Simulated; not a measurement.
# Sn4Fe2, r2SCAN: a self-consistent calculation at fixed positions

Program: an electronic-structure code (development build), plane waves with its own PAW datasets. The cell is strained, with displaced atoms. It was generated, and needn't be a real material.

## Input

Lengths are in Å, energies in eV and positions fractional. Keys for the starting density, mixing and convergence are left out.

```yaml
crystal:
  lattice:
    - [-0.040682, -0.034619, 5.22561]
    - [3.213983, -3.222278, 2.609085]
    - [3.229498, 3.197112, -2.659018]
  atoms:
    - { symbol: Sn, position: [0.669603, 0.51085, 0.83897] }
    - { symbol: Sn, position: [0.167566, 0.188134, 0.507986] }
    - { symbol: Sn, position: [0.356768, 0.47218, 0.182497] }
    - { symbol: Sn, position: [0.838392, 0.814615, 0.488544] }
    - { symbol: Fe, position: [0.259702, 0.970079, 0.000906] }
    - { symbol: Fe, position: [0.748952, 0.995529, 0.982575] }
kpoints:
  mp_grid: { grid: [5, 4, 4], shift: [0.0, 0.5, 0.0] }
magnetization:
  spin_polarized: false
scf:
  occupations: { method: fermi_dirac }
  lower_state_search: "off"
hamiltonian:
  pseudopotentials: { kind: paw }
  xc: r2scan
basis:
  ecutwfc: 500
```

## Result

- Free energy: -33123.9942 eV per cell, -5520.6657 eV per atom (its zero depends on the PAW datasets)
- Energy extrapolated to zero smearing: -33123.8765 eV per cell
- Valence electrons: 88
- k-points at the start of the run: 40
- Spin: not polarised

Electrons near each atom are the smooth valence density's integral over a sphere (radii in Å: Sn 1.40, Fe 1.40). The spheres may overlap, only waves up to 11 Å⁻¹ are summed, and the values aren't ionic charges.

| Atom | Electrons |
|---|---|
| Sn 1 | 12.38 |
| Sn 2 | 12.36 |
| Sn 3 | 12.35 |
| Sn 4 | 12.38 |
| Fe 5 | 15.86 |
| Fe 6 | 15.86 |

Long-wave Fourier components of the smooth valence density, as the integral over the cell of the density times exp(-iG·r), in electrons:

| h k l | d, Å | Re | Im |
|---|---|---|---|
| 0 1 0 | 4.553 | 14.3 | 1.76 |
| 0 0 1 | 4.517 | 16.0 | 0.52 |
| 1 0 -1 | 4.089 | -1.22 | 0.14 |
| 1 1 -1 | 4.070 | 2.14 | -0.78 |
| 1 1 0 | 4.027 | -1.69 | 0.16 |
| 1 0 0 | 4.017 | -1.76 | 0.75 |
| 0 1 1 | 3.221 | 8.03 | 3.96 |
| 0 1 -1 | 3.192 | 9.85 | 0.73 |
| 2 1 -1 | 2.612 | 7.61 | -1.51 |
| 1 0 -2 | 2.535 | 24.0 | 0.16 |
| 1 -1 -1 | 2.534 | -19.7 | 0.85 |
| 1 1 -2 | 2.523 | -17.1 | -1.18 |
| 1 2 -1 | 2.521 | 26.5 | 0.72 |
| 1 2 0 | 2.517 | -15.5 | 0.85 |

This state isn't known to be the ground state. Spin polarisation was switched off, and a magnetic state may lie much lower.
